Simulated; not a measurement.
# LuTl2, r2SCAN: a self-consistent calculation at fixed positions

Program: an electronic-structure code (development build), plane waves with its own PAW datasets. The cell is a known structure type with other elements put in, at an estimated volume. It was generated, and needn't be a real material.

## Input

Lengths are in Å, energies in eV and positions fractional. Keys for the starting density, mixing and convergence are left out.

```yaml
crystal:
  lattice:
    - [0.0, 3.641339, 0.0]
    - [3.641339, 0.0, 0.0]
    - [1.820669, 1.820669, -6.445369]
  atoms:
    - { symbol: Lu, position: [0.0, 0.0, 0.0] }
    - { symbol: Tl, position: [0.333, 0.333, 0.334] }
    - { symbol: Tl, position: [0.667, 0.667, 0.666] }
kpoints:
  mp_grid: { grid: [5, 5, 3], shift: [0.5, 0.5, 0.5] }
magnetization:
  spin_polarized: false
scf:
  occupations: { method: cold, width: 0.0602 }
  lower_state_search: "off"
hamiltonian:
  pseudopotentials: { kind: paw }
  xc: r2scan
basis:
  ecutwfc: 500
```

## Result

- Free energy: -37661.0342 eV per cell, -12553.6781 eV per atom (its zero depends on the PAW datasets)
- Energy extrapolated to zero smearing: -37661.0331 eV per cell
- Valence electrons: 51
- k-points at the start of the run: 24
- Spin: not polarised

Electrons near each atom are the smooth valence density's integral over a sphere (radii in Å: Lu 1.40, Tl 1.40). The spheres may overlap, only waves up to 11 Å⁻¹ are summed, and the values aren't ionic charges.

| Atom | Electrons |
|---|---|
| Lu 1 | 22.73 |
| Tl 2 | 11.29 |
| Tl 3 | 11.29 |

Long-wave Fourier components of the smooth valence density, as its integral over the cell times exp(-iG·r), in electrons:

| h k l | d, Å | Re | Im |
|---|---|---|---|
| 0 0 1 | 6.445 | 11.3 | 0.00 |
| 0 1 1 | 3.504 | 10.5 | 0.00 |
| 1 0 1 | 3.504 | 10.5 | 0.00 |
| 0 1 0 | 3.504 | 10.5 | 0.00 |
| 1 0 0 | 3.504 | 10.5 | 0.00 |
| 0 0 2 | 3.223 | 10.6 | 0.00 |
| 0 1 2 | 2.778 | 29.0 | 0.00 |
| 0 1 -1 | 2.778 | 29.0 | 0.00 |
| 1 0 2 | 2.778 | 29.0 | 0.00 |
| 1 0 -1 | 2.778 | 29.0 | 0.00 |
| 1 1 1 | 2.575 | 26.9 | 0.00 |
| 1 -1 0 | 2.575 | 26.9 | 0.00 |
| 1 1 0 | 2.391 | 9.51 | 0.00 |
| 1 1 2 | 2.391 | 9.51 | 0.00 |

This state isn't known to be the ground state.
